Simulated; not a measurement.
# O6Hg2Tb2, r2SCAN: a self-consistent calculation at fixed positions

Program: an electronic-structure code (development build), plane waves with its own PAW datasets. The cell is a known structure type with other elements put in, at an estimated volume. It was generated, and needn't be a real material.

## Input

Lengths are in Å, energies in eV and positions fractional. Keys for the starting density, mixing and convergence are left out.

```yaml
crystal:
  lattice:
    - [-2.9057, 2.892625, 4.080251]
    - [2.9057, -2.892625, 4.080251]
    - [2.9057, 2.892625, -4.080251]
  atoms:
    - { symbol: O, position: [0.2218, 0.2218, 0.5] }
    - { symbol: O, position: [0.2782, 0.7782, 0.0] }
    - { symbol: O, position: [0.7782, 0.7782, 0.5] }
    - { symbol: O, position: [0.7218, 0.2218, 0.0] }
    - { symbol: Hg, position: [0.25, 0.7515, 0.5015] }
    - { symbol: Hg, position: [0.75, 0.2485, 0.4985] }
    - { symbol: Tb, position: [0.0, 0.0, 0.0] }
    - { symbol: Tb, position: [0.5, 0.5, 0.0] }
    - { symbol: O, position: [0.25, 0.3025, 0.0525] }
    - { symbol: O, position: [0.75, 0.6975, 0.9475] }
kpoints:
  mp_grid: { grid: [4, 4, 5], shift: [0.0, 0.0, 0.5] }
magnetization:
  spin_polarized: false
scf:
  occupations: { method: gaussian, width: 0.058 }
  lower_state_search: standard
hamiltonian:
  pseudopotentials: { kind: paw }
  xc: r2scan
basis:
  ecutwfc: 500
```

## Result

- Free energy: -50968.4411 eV per cell, -5096.8441 eV per atom (its zero depends on the PAW datasets)
- Energy extrapolated to zero smearing: -50968.4364 eV per cell
- Valence electrons: 114
- k-points at the start of the run: 42
- Spin: not polarised

Electrons near each atom are the smooth valence density's integral over a sphere (radii in Å: O 0.95, Hg 1.40, Tb 1.40). The spheres may overlap, only waves up to 11 Å⁻¹ are summed, and the values aren't ionic charges.

| Atom | Electrons |
|---|---|
| O 1 | 5.68 |
| O 2 | 5.68 |
| O 3 | 5.68 |
| O 4 | 5.68 |
| Hg 5 | 18.21 |
| Hg 6 | 18.21 |
| Tb 7 | 17.65 |
| Tb 8 | 17.64 |
| O 9 | 5.68 |
| O 10 | 5.68 |

Long-wave Fourier components of the smooth valence density, as its integral over the cell times exp(-iG·r), in electrons:

| h k l | d, Å | Re | Im |
|---|---|---|---|
| 0 1 0 | 4.734 | 0.60 | 0.00 |
| 1 0 -1 | 4.734 | -0.62 | 0.00 |
| 0 0 1 | 4.100 | 7.58 | 0.00 |
| 1 -1 0 | 4.100 | 7.58 | 0.00 |
| 1 1 -1 | 4.080 | 6.81 | 0.00 |
| 1 -1 -1 | 2.906 | 36.1 | 0.00 |
| 1 -1 1 | 2.893 | 37.7 | 0.00 |
| 2 0 -1 | 2.892 | 38.3 | 0.00 |
| 0 2 -1 | 2.892 | 38.3 | 0.00 |
| 1 1 0 | 2.892 | 38.3 | 0.00 |
| 1 1 -2 | 2.892 | 38.3 | 0.00 |
| 0 1 1 | 2.474 | -5.18 | 0.00 |
| 1 0 -2 | 2.474 | 5.14 | 0.00 |
| 1 -2 0 | 2.474 | -5.18 | 0.00 |

This state isn't known to be the ground state.
